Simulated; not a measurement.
# O8As2Dy2, PBEsol: a self-consistent calculation at fixed positions

Program: an electronic-structure code (development build), plane waves with its own PAW datasets. The cell is strained, with displaced atoms. It was generated, and needn't be a real material.

## Input

Lengths are in Å, energies in eV and positions fractional. Keys for the starting density, mixing and convergence are left out.

```yaml
crystal:
  lattice:
    - [-3.49059, 3.405439, 2.905186]
    - [3.741057, -3.388522, 3.166856]
    - [3.546459, 3.444391, -2.886233]
  atoms:
    - { symbol: O, position: [0.503963, 0.316419, 0.168711] }
    - { symbol: O, position: [0.067381, 0.387151, 0.314706] }
    - { symbol: O, position: [0.154937, 0.335849, 0.819466] }
    - { symbol: O, position: [0.086158, 0.763642, 0.673896] }
    - { symbol: O, position: [0.245303, 0.924423, 0.329234] }
    - { symbol: O, position: [0.673519, 0.49175, 0.816633] }
    - { symbol: O, position: [0.608455, 0.922595, 0.67589] }
    - { symbol: O, position: [0.682822, 0.857163, 0.178722] }
    - { symbol: As, position: [0.491522, 0.485544, 0.0021] }
    - { symbol: As, position: [0.261891, 0.761945, 0.511739] }
    - { symbol: Dy, position: [0.015023, 0.002652, 0.007741] }
    - { symbol: Dy, position: [0.741401, 0.231758, 0.491841] }
kpoints:
  mp_grid: { grid: [4, 4, 4], shift: [0.0, 0.5, 0.0] }
magnetization:
  spin_polarized: false
scf:
  occupations: { method: fermi_dirac }
  lower_state_search: "off"
hamiltonian:
  pseudopotentials: { kind: paw }
  xc: pbesol
basis:
  ecutwfc: 420
```

## Result

- Free energy: -35102.3084 eV per cell, -2925.1924 eV per atom (its zero depends on the PAW datasets)
- Energy extrapolated to zero smearing: -35101.4725 eV per cell
- Valence electrons: 118
- k-points at the start of the run: 32
- Spin: not polarised

Electrons near each atom are the smooth valence density's integral over a sphere (radii in Å: O 0.95, As 1.40, Dy 1.40). The spheres may overlap, only waves up to 11 Å⁻¹ are summed, and the values aren't ionic charges.

| Atom | Electrons |
|---|---|
| O 1 | 6.01 |
| O 2 | 5.67 |
| O 3 | 5.95 |
| O 4 | 5.97 |
| O 5 | 5.96 |
| O 6 | 5.79 |
| O 7 | 5.94 |
| O 8 | 5.69 |
| As 9 | 17.73 |
| As 10 | 17.94 |
| Dy 11 | 17.97 |
| Dy 12 | 17.99 |

Long-wave Fourier components of the smooth valence density, as its integral over the cell times exp(-iG·r), in electrons:

| h k l | d, Å | Re | Im |
|---|---|---|---|
| 0 0 1 | 5.024 | -0.14 | -0.69 |
| 1 -1 0 | 4.947 | -0.09 | -0.81 |
| 0 1 0 | 4.847 | 5.60 | -3.94 |
| 1 0 0 | 4.548 | 0.46 | 0.07 |
| 0 1 -1 | 4.527 | 0.95 | 1.33 |
| 1 0 -1 | 4.482 | 1.37 | -2.63 |
| 1 -1 -1 | 3.635 | 57.2 | -1.58 |
| 1 -1 1 | 3.425 | 55.6 | -2.84 |
| 1 1 -1 | 3.029 | -0.20 | 0.39 |
| 0 1 1 | 2.942 | -9.15 | -7.49 |
| 1 -2 0 | 2.905 | -7.20 | 4.72 |
| 1 0 1 | 2.816 | -1.77 | 1.91 |
| 1 -2 1 | 2.779 | -2.28 | -4.77 |
| 1 0 -2 | 2.768 | -4.09 | -5.62 |

This state isn't known to be the ground state.
